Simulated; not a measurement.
# Ba2O6MnW, PBE: a self-consistent calculation at fixed positions

Program: an electronic-structure code (development build), plane waves with its own PAW datasets. The cell matches entry 1528638 of the Crystallography Open Database, at 1.034 times its volume per atom.

## Input

Lengths are in Å, energies in eV and positions fractional. Keys for the starting density, mixing and convergence are left out.

```yaml
crystal:
  lattice:
    - [0.0, 4.141843, 4.141843]
    - [4.141843, 0.0, 4.141843]
    - [4.141843, 4.141843, 0.0]
  atoms:
    - { symbol: Ba, position: [0.25, 0.25, 0.25] }
    - { symbol: Ba, position: [0.75, 0.75, 0.75] }
    - { symbol: O, position: [0.75, 0.25, 0.25] }
    - { symbol: O, position: [0.25, 0.75, 0.25] }
    - { symbol: O, position: [0.25, 0.75, 0.75] }
    - { symbol: O, position: [0.75, 0.25, 0.75] }
    - { symbol: O, position: [0.25, 0.25, 0.75] }
    - { symbol: O, position: [0.75, 0.75, 0.25] }
    - { symbol: Mn, position: [0.0, 0.0, 0.0] }
    - { symbol: W, position: [0.5, 0.5, 0.5] }
kpoints:
  mp_grid: { grid: [4, 4, 4], shift: [0.0, 0.0, 0.0] }
magnetization:
  spin_polarized: false
scf:
  occupations: { method: fermi_dirac }
  lower_state_search: "off"
hamiltonian:
  pseudopotentials: { kind: paw }
  xc: pbe
basis:
  ecutwfc: 420
```

## Result

- Free energy: -29594.9509 eV per cell, -2959.4951 eV per atom (its zero depends on the PAW datasets)
- Energy extrapolated to zero smearing: -29594.8560 eV per cell
- Valence electrons: 85
- k-points at the start of the run: 8
- Spin: not polarised

Electrons near each atom are the smooth valence density's integral over a sphere (radii in Å: Ba 1.40, O 0.95, Mn 1.40, W 1.40). The spheres may overlap, only waves up to 11 Å⁻¹ are summed, and the values aren't ionic charges.

| Atom | Electrons |
|---|---|
| Ba 1 | 7.37 |
| Ba 2 | 7.37 |
| O 3 | 5.63 |
| O 4 | 5.63 |
| O 5 | 5.63 |
| O 6 | 5.63 |
| O 7 | 5.63 |
| O 8 | 5.63 |
| Mn 9 | 14.66 |
| W 10 | 12.50 |

Long-wave Fourier components of the smooth valence density, as the integral over the cell of the density times exp(-iG·r), in electrons:

| h k l | d, Å | Re | Im |
|---|---|---|---|
| 0 0 1 | 4.783 | 2.31 | 0.00 |
| 0 1 0 | 4.783 | 2.31 | 0.00 |
| 1 0 0 | 4.783 | 2.31 | 0.00 |
| 1 1 1 | 4.783 | 2.31 | 0.00 |
| 0 1 1 | 4.142 | 21.0 | 0.00 |
| 1 0 1 | 4.142 | 21.0 | 0.00 |
| 1 1 0 | 4.142 | 21.0 | 0.00 |
| 0 1 -1 | 2.929 | 14.8 | 0.00 |
| 1 0 -1 | 2.929 | 14.8 | 0.00 |
| 1 1 2 | 2.929 | 14.8 | 0.00 |
| 1 2 1 | 2.929 | 14.8 | 0.00 |
| 1 -1 0 | 2.929 | 14.8 | 0.00 |
| 2 1 1 | 2.929 | 14.8 | 0.00 |
| 0 1 2 | 2.498 | 3.46 | 0.00 |

This state isn't known to be the ground state. Spin polarisation was switched off, and a magnetic state may lie much lower.
